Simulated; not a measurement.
# NF3, PBE: a self-consistent calculation at fixed positions

Program: an electronic-structure code (development build), plane waves with its own PAW datasets. The system is an isolated atom, molecule or cluster in a periodic box.

## Input

Lengths are in Å, energies in eV and positions fractional. Keys for the starting density, mixing and convergence are left out.

```yaml
crystal:
  lattice:
    - [13.065617, 0.0, 0.0]
    - [0.0, 12.574575, 0.0]
    - [0.0, 0.0, 12.689059]
  atoms:
    - { symbol: "N", position: [0.527122209, 0.47625847, 0.544044535] }
    - { symbol: F, position: [0.512700483, 0.444384176, 0.440374833] }
    - { symbol: F, position: [0.572317003, 0.555615824, 0.541969969] }
    - { symbol: F, position: [0.427682997, 0.505483163, 0.559625167] }
kpoints:
  mp_grid: { grid: [1, 1, 1], shift: [0.0, 0.0, 0.0] }
magnetization:
  spin_polarized: false
scf:
  occupations: { method: gaussian, width: 0.1921 }
  lower_state_search: "off"
hamiltonian:
  pseudopotentials: { kind: paw }
  xc: pbe
basis:
  ecutwfc: 420
```

## Result

- Free energy: -2801.4867 eV per cell, -700.3717 eV per atom (its zero depends on the PAW datasets)
- Energy extrapolated to zero smearing: -2801.4867 eV per cell
- Valence electrons: 26
- k-points at the start of the run: 1
- Spin: not polarised

Electrons near each atom are the smooth valence density's integral over a sphere (radii in Å: N 1.02, F 0.96). The spheres may overlap, only waves up to 11 Å⁻¹ are summed, and the values aren't ionic charges.

| Atom | Electrons |
|---|---|
| N 1 | 6.60 |
| F 2 | 6.80 |
| F 3 | 7.16 |
| F 4 | 6.84 |

Long-wave Fourier components of the smooth valence density, as its integral over the cell times exp(-iG·r), in electrons:

| h k l | d, Å | Re | Im |
|---|---|---|---|
| 1 0 0 | 13.066 | -24.0 | 1.29 |
| 0 0 1 | 12.689 | -24.1 | 3.08 |
| 0 1 0 | 12.575 | -24.6 | -0.56 |
| 1 0 1 | 9.103 | 22.6 | -3.88 |
| 1 0 -1 | 9.103 | 22.0 | 1.28 |
| 1 1 0 | 9.060 | 22.2 | -0.26 |
| 1 -1 0 | 9.060 | 23.3 | -1.82 |
| 0 1 1 | 8.932 | 21.5 | -2.60 |
| 0 1 -1 | 8.932 | 24.1 | 3.49 |
| 1 1 1 | 7.373 | -19.6 | 2.72 |
| 1 1 -1 | 7.373 | -21.4 | -1.90 |
| 1 -1 1 | 7.373 | -23.2 | 4.53 |
| 1 -1 -1 | 7.373 | -20.1 | -1.09 |
| 2 0 0 | 6.533 | 18.8 | -2.42 |

This state isn't known to be the ground state.
